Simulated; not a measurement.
# Si2Au2Sr, r2SCAN: a self-consistent calculation at fixed positions

Program: an electronic-structure code (development build), plane waves with its own PAW datasets. The cell is a known structure type with other elements put in, at an estimated volume. It was generated, and needn't be a real material.

## Input

Lengths are in Å, energies in eV and positions fractional. Keys for the starting density, mixing and convergence are left out.

```yaml
crystal:
  lattice:
    - [0.0, 4.305626, 0.0]
    - [4.305626, 0.0, 0.0]
    - [2.152813, 2.152813, -5.151023]
  atoms:
    - { symbol: Si, position: [0.389, 0.389, 0.222] }
    - { symbol: Si, position: [0.611, 0.611, 0.778] }
    - { symbol: Au, position: [0.75, 0.25, 0.5] }
    - { symbol: Au, position: [0.25, 0.75, 0.5] }
    - { symbol: Sr, position: [0.0, 0.0, 0.0] }
kpoints:
  mp_grid: { grid: [5, 5, 4], shift: [0.0, 0.0, 0.0] }
magnetization:
  spin_polarized: false
scf:
  occupations: { method: tetrahedron }
  lower_state_search: "off"
hamiltonian:
  pseudopotentials: { kind: paw }
  xc: r2scan
basis:
  ecutwfc: 500
```

## Result

- Free energy: -31162.7714 eV per cell, -6232.5543 eV per atom (its zero depends on the PAW datasets)
- Valence electrons: 56
- k-points at the start of the run: 33
- Spin: not polarised

Electrons near each atom are the smooth valence density's integral over a sphere (radii in Å: Si 1.40, Au 1.40, Sr 1.40). The spheres may overlap, only waves up to 11 Å⁻¹ are summed, and the values aren't ionic charges.

| Atom | Electrons |
|---|---|
| Si 1 | 3.56 |
| Si 2 | 3.56 |
| Au 3 | 18.02 |
| Au 4 | 18.02 |
| Sr 5 | 8.11 |

Long-wave Fourier components of the smooth valence density, as its integral over the cell times exp(-iG·r), in electrons:

| h k l | d, Å | Re | Im |
|---|---|---|---|
| 0 0 1 | 5.151 | -23.6 | 0.00 |
| 0 1 0 | 3.973 | 3.14 | 0.00 |
| 0 1 1 | 3.973 | 3.14 | 0.00 |
| 1 0 0 | 3.973 | 3.14 | 0.00 |
| 1 0 1 | 3.973 | 3.14 | 0.00 |
| 1 1 1 | 3.045 | -16.9 | 0.00 |
| 1 -1 0 | 3.045 | -16.9 | 0.00 |
| 0 1 2 | 2.685 | 4.62 | 0.00 |
| 0 1 -1 | 2.685 | 4.62 | 0.00 |
| 1 0 2 | 2.685 | 4.62 | 0.00 |
| 1 0 -1 | 2.685 | 4.62 | 0.00 |
| 1 1 0 | 2.621 | 24.6 | 0.00 |
| 1 1 2 | 2.621 | 24.6 | 0.00 |
| 1 -1 1 | 2.621 | 24.6 | 0.00 |

This state isn't known to be the ground state.
